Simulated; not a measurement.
# LaGa6N3, PBE: a self-consistent calculation at fixed positions

Program: an electronic-structure code (development build), plane waves with its own PAW datasets. The cell is a known structure type with other elements put in, at an estimated volume. It was generated, and needn't be a real material.

## Input

Lengths are in Å, energies in eV and positions fractional. Keys for the starting density, mixing and convergence are left out.

```yaml
crystal:
  lattice:
    - [6.33182, 3.655678, 1.627428]
    - [-6.33182, 3.655678, 1.627428]
    - [0.0, -7.311355, 1.627428]
  atoms:
    - { symbol: La, position: [0.2723, 0.2723, 0.2723] }
    - { symbol: Ga, position: [0.5591, 0.15312, 0.15308] }
    - { symbol: Ga, position: [0.15308, 0.5591, 0.15312] }
    - { symbol: Ga, position: [0.15312, 0.15308, 0.5591] }
    - { symbol: Ga, position: [0.6049, 0.86067, 0.86063] }
    - { symbol: Ga, position: [0.86063, 0.6049, 0.86067] }
    - { symbol: Ga, position: [0.86067, 0.86063, 0.6049] }
    - { symbol: "N", position: [0.4255, 0.88584, 0.88586] }
    - { symbol: "N", position: [0.88586, 0.4255, 0.88584] }
    - { symbol: "N", position: [0.88584, 0.88586, 0.4255] }
kpoints:
  mp_grid: { grid: [4, 4, 4], shift: [0.5, 0.5, 0.5] }
magnetization:
  spin_polarized: false
scf:
  occupations: { method: gaussian, width: 0.038 }
  lower_state_search: "off"
hamiltonian:
  pseudopotentials: { kind: paw }
  xc: pbe
basis:
  ecutwfc: 420
```

## Result

- Free energy: -30082.8421 eV per cell, -3008.2842 eV per atom (its zero depends on the PAW datasets)
- Energy extrapolated to zero smearing: -30082.8421 eV per cell
- Valence electrons: 104
- k-points at the start of the run: 12
- Spin: not polarised

Electrons near each atom are the smooth valence density's integral over a sphere (radii in Å: La 1.40, Ga 1.40, N 1.02). The spheres may overlap, only waves up to 11 Å⁻¹ are summed, and the values aren't ionic charges.

| Atom | Electrons |
|---|---|
| La 1 | 8.36 |
| Ga 2 | 13.38 |
| Ga 3 | 13.38 |
| Ga 4 | 13.38 |
| Ga 5 | 13.23 |
| Ga 6 | 13.23 |
| Ga 7 | 13.23 |
| N 8 | 5.68 |
| N 9 | 5.68 |
| N 10 | 5.68 |

Long-wave Fourier components of the smooth valence density, as its integral over the cell times exp(-iG·r), in electrons:

| h k l | d, Å | Re | Im |
|---|---|---|---|
| 0 1 -1 | 6.332 | 7.32 | -0.01 |
| 1 0 -1 | 6.332 | 7.32 | 0.01 |
| 1 -1 0 | 6.332 | 7.32 | -0.01 |
| 0 0 1 | 4.460 | 9.20 | 6.71 |
| 0 1 0 | 4.460 | 9.20 | 6.71 |
| 1 0 0 | 4.460 | 9.20 | 6.71 |
| 1 1 -2 | 3.656 | -22.1 | 3.80 |
| 1 -2 1 | 3.656 | -22.1 | 3.80 |
| 2 -1 -1 | 3.656 | -22.1 | -3.80 |
| 1 1 -1 | 3.646 | -37.1 | 10.5 |
| 1 -1 1 | 3.646 | -37.1 | 10.5 |
| 1 -1 -1 | 3.646 | -37.1 | -10.5 |
| 0 2 -2 | 3.166 | 21.6 | -0.01 |
| 2 0 -2 | 3.166 | 21.6 | 0.01 |

This state isn't known to be the ground state.
